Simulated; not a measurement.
# Si4Hf4, PBE: a self-consistent calculation at fixed positions

Program: an electronic-structure code (development build), plane waves with its own PAW datasets. The cell is strained, with displaced atoms. It was generated, and needn't be a real material.

## Input

Lengths are in Å, energies in eV and positions fractional. Keys for the starting density, mixing and convergence are left out.

```yaml
crystal:
  lattice:
    - [6.919012, -0.067991, 0.119802]
    - [-0.037228, 3.827753, -0.040316]
    - [0.09083, -0.055825, 5.264781]
  atoms:
    - { symbol: Si, position: [0.064083, 0.29875, 0.563314] }
    - { symbol: Si, position: [0.440452, 0.748935, 0.122976] }
    - { symbol: Si, position: [0.553581, 0.133532, 0.901481] }
    - { symbol: Si, position: [0.956375, 0.731639, 0.339224] }
    - { symbol: Hf, position: [0.140508, 0.249101, 0.111077] }
    - { symbol: Hf, position: [0.355334, 0.700604, 0.578613] }
    - { symbol: Hf, position: [0.666602, 0.244496, 0.385413] }
    - { symbol: Hf, position: [0.824846, 0.753024, 0.890995] }
kpoints:
  mp_grid: { grid: [3, 5, 4], shift: [0.5, 0.5, 0.5] }
magnetization:
  spin_polarized: false
scf:
  occupations: { method: fermi_dirac }
  lower_state_search: "off"
hamiltonian:
  pseudopotentials: { kind: paw }
  xc: pbe
basis:
  ecutwfc: 420
```

## Result

- Free energy: -65431.2208 eV per cell, -8178.9026 eV per atom (its zero depends on the PAW datasets)
- Energy extrapolated to zero smearing: -65431.1750 eV per cell
- Valence electrons: 120
- k-points at the start of the run: 30
- Spin: not polarised

Electrons near each atom are the smooth valence density's integral over a sphere (radii in Å: Si 1.40, Hf 1.40). The spheres may overlap, only waves up to 11 Å⁻¹ are summed, and the values aren't ionic charges.

| Atom | Electrons |
|---|---|
| Si 1 | 3.90 |
| Si 2 | 3.99 |
| Si 3 | 4.03 |
| Si 4 | 3.97 |
| Hf 5 | 24.22 |
| Hf 6 | 24.16 |
| Hf 7 | 24.07 |
| Hf 8 | 24.14 |

Long-wave Fourier components of the smooth valence density, as its integral over the cell times exp(-iG·r), in electrons:

| h k l | d, Å | Re | Im |
|---|---|---|---|
| 1 0 0 | 6.915 | -0.61 | 4.18 |
| 0 0 1 | 5.262 | -1.85 | -5.99 |
| 1 0 1 | 4.258 | 28.1 | 0.97 |
| 1 0 -1 | 4.120 | 33.0 | 5.95 |
| 0 1 0 | 3.827 | -4.46 | -0.37 |
| 2 0 0 | 3.458 | -24.1 | -1.60 |
| 1 -1 0 | 3.375 | 2.76 | 11.1 |
| 1 1 0 | 3.321 | 0.86 | 0.56 |
| 0 1 -1 | 3.126 | 45.6 | 1.56 |
| 0 1 1 | 3.065 | -33.5 | -3.13 |
| 2 0 1 | 2.936 | -35.7 | -6.46 |
| 1 -1 1 | 2.887 | 39.7 | 2.14 |
| 2 0 -1 | 2.845 | 34.6 | -4.00 |
| 1 1 -1 | 2.811 | -41.3 | -0.01 |

This state isn't known to be the ground state.
